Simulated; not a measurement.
# BeBr, PBE: a self-consistent calculation at fixed positions

Program: an electronic-structure code (development build), plane waves with its own PAW datasets. The cell is a known structure type with other elements put in, at an estimated volume. It was generated, and needn't be a real material.

## Input

Lengths are in Å, energies in eV and positions fractional. Keys for the starting density, mixing and convergence are left out.

```yaml
crystal:
  lattice:
    - [0.0, 2.70589, 2.70589]
    - [2.70589, 0.0, 2.70589]
    - [2.70589, 2.70589, 0.0]
  atoms:
    - { symbol: Be, position: [0.0, 0.0, 0.0] }
    - { symbol: Br, position: [0.5, 0.5, 0.5] }
kpoints:
  mp_grid: { grid: [6, 6, 6], shift: [0.0, 0.0, 0.0] }
magnetization:
  spin_polarized: false
scf:
  occupations: { method: fermi_dirac }
  lower_state_search: "off"
hamiltonian:
  pseudopotentials: { kind: paw }
  xc: pbe
basis:
  ecutwfc: 420
```

## Result

- Free energy: -2874.8317 eV per cell, -1437.4158 eV per atom (its zero depends on the PAW datasets)
- Energy extrapolated to zero smearing: -2874.8048 eV per cell
- Valence electrons: 9
- k-points at the start of the run: 16
- Spin: not polarised

Electrons near each atom are the smooth valence density's integral over a sphere (radii in Å: Be 1.31, Br 1.40). The spheres may overlap, only waves up to 11 Å⁻¹ are summed, and the values aren't ionic charges.

| Atom | Electrons |
|---|---|
| Be 1 | 1.31 |
| Br 2 | 6.04 |

Long-wave Fourier components of the smooth valence density, as its integral over the cell times exp(-iG·r), in electrons:

| h k l | d, Å | Re | Im |
|---|---|---|---|
| 0 0 1 | 3.124 | -2.53 | 0.00 |
| 0 1 0 | 3.124 | -2.53 | 0.00 |
| 1 0 0 | 3.124 | -2.53 | 0.00 |
| 1 1 1 | 3.124 | -2.53 | 0.00 |
| 0 1 1 | 2.706 | 2.56 | 0.00 |
| 1 0 1 | 2.706 | 2.56 | 0.00 |
| 1 1 0 | 2.706 | 2.56 | 0.00 |
| 0 1 -1 | 1.913 | 0.54 | 0.00 |
| 1 0 -1 | 1.913 | 0.54 | 0.00 |
| 1 1 2 | 1.913 | 0.54 | 0.00 |
| 1 2 1 | 1.913 | 0.54 | 0.00 |
| 1 -1 0 | 1.913 | 0.54 | 0.00 |
| 2 1 1 | 1.913 | 0.54 | 0.00 |
| 0 1 2 | 1.632 | -0.11 | 0.00 |

This state isn't known to be the ground state.
